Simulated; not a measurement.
# Cu2F6K2, PBE +U: a self-consistent calculation at fixed positions

Program: an electronic-structure code (development build), plane waves with its own PAW datasets. The cell is a known structure type with other elements put in, at an estimated volume. It was generated, and needn't be a real material.

## Input

Lengths are in Å, energies in eV and positions fractional. Keys for the starting density, mixing and convergence are left out.

```yaml
crystal:
  lattice:
    - [4.20213647, 0.0, 0.0]
    - [0.0, 4.20213647, 0.0]
    - [0.0, 0.0, 8.40427293]
  atoms:
    - { symbol: Cu, position: [0.0, 0.0, 0.0], spin: 1.0 }
    - { symbol: Cu, position: [0.0, 0.0, 0.5], spin: -1.0 }
    - { symbol: F, position: [0.5, 0.0, 0.0] }
    - { symbol: F, position: [0.5, 0.0, 0.5] }
    - { symbol: F, position: [0.0, 0.5, 0.0] }
    - { symbol: F, position: [0.0, 0.5, 0.5] }
    - { symbol: F, position: [0.0, 0.0, 0.25] }
    - { symbol: F, position: [0.0, 0.0, 0.75] }
    - { symbol: K, position: [0.5, 0.5, 0.25] }
    - { symbol: K, position: [0.5, 0.5, 0.75] }
kpoints:
  mp_grid: { grid: [4, 4, 2], shift: [0.5, 0.5, 0.0] }
magnetization:
  spin_polarized: true
scf:
  occupations: { method: fermi_dirac }
hamiltonian:
  pseudopotentials: { kind: paw }
  xc: pbe
  hubbard:
    projectors: all-electron-ortho-atomic
    sites: [{ species: Cu, l: d, u_eff: 6.9 }]
basis:
  ecutwfc: 420
```

## Result

- Free energy: -21177.8146 eV per cell, -2117.7815 eV per atom (its zero depends on the PAW datasets)
- Energy extrapolated to zero smearing: -21177.8146 eV per cell
- Valence electrons: 98
- k-points at the start of the run: 6
- Spin: collinear
- Total spin moment of the cell: about 0.0 μB

Electrons near each atom are the smooth valence density's integral over a sphere (radii in Å: Cu 1.40, F 0.96, K 1.40). The spheres may overlap, only waves up to 11 Å⁻¹ are summed, and the values aren't ionic charges. The spin moments are the program's own, from other spheres that don't overlap.

| Atom | Electrons | Spin moment, μB |
|---|---|---|
| Cu 1 | 18.28 | 0.85 |
| Cu 2 | 18.28 | -0.85 |
| F 3 | 6.69 | 0.02 |
| F 4 | 6.69 | -0.02 |
| F 5 | 6.69 | 0.02 |
| F 6 | 6.69 | -0.02 |
| F 7 | 6.68 | 0.00 |
| F 8 | 6.68 | 0.00 |
| K 9 | 7.83 | 0.00 |
| K 10 | 7.83 | 0.00 |

Long-wave Fourier components of the smooth valence density, as the integral over the cell of the density times exp(-iG·r), in electrons:

| h k l | d, Å | Re | Im |
|---|---|---|---|
| 0 1 0 | 4.202 | 31.7 | 0.00 |
| 1 0 0 | 4.202 | 31.7 | 0.00 |
| 0 0 2 | 4.202 | 32.0 | 0.00 |
| 1 1 0 | 2.971 | 27.4 | 0.00 |
| 1 -1 0 | 2.971 | 27.4 | 0.00 |
| 0 1 2 | 2.971 | 27.6 | 0.00 |
| 0 1 -2 | 2.971 | 27.6 | 0.00 |
| 1 0 2 | 2.971 | 27.6 | 0.00 |
| 1 0 -2 | 2.971 | 27.6 | 0.00 |
| 1 1 2 | 2.426 | -10.9 | 0.00 |
| 1 1 -2 | 2.426 | -10.9 | 0.00 |
| 1 -1 2 | 2.426 | -10.9 | 0.00 |
| 1 -1 -2 | 2.426 | -10.9 | 0.00 |
| 0 2 0 | 2.101 | 55.0 | 0.00 |

This state isn't known to be the ground state.
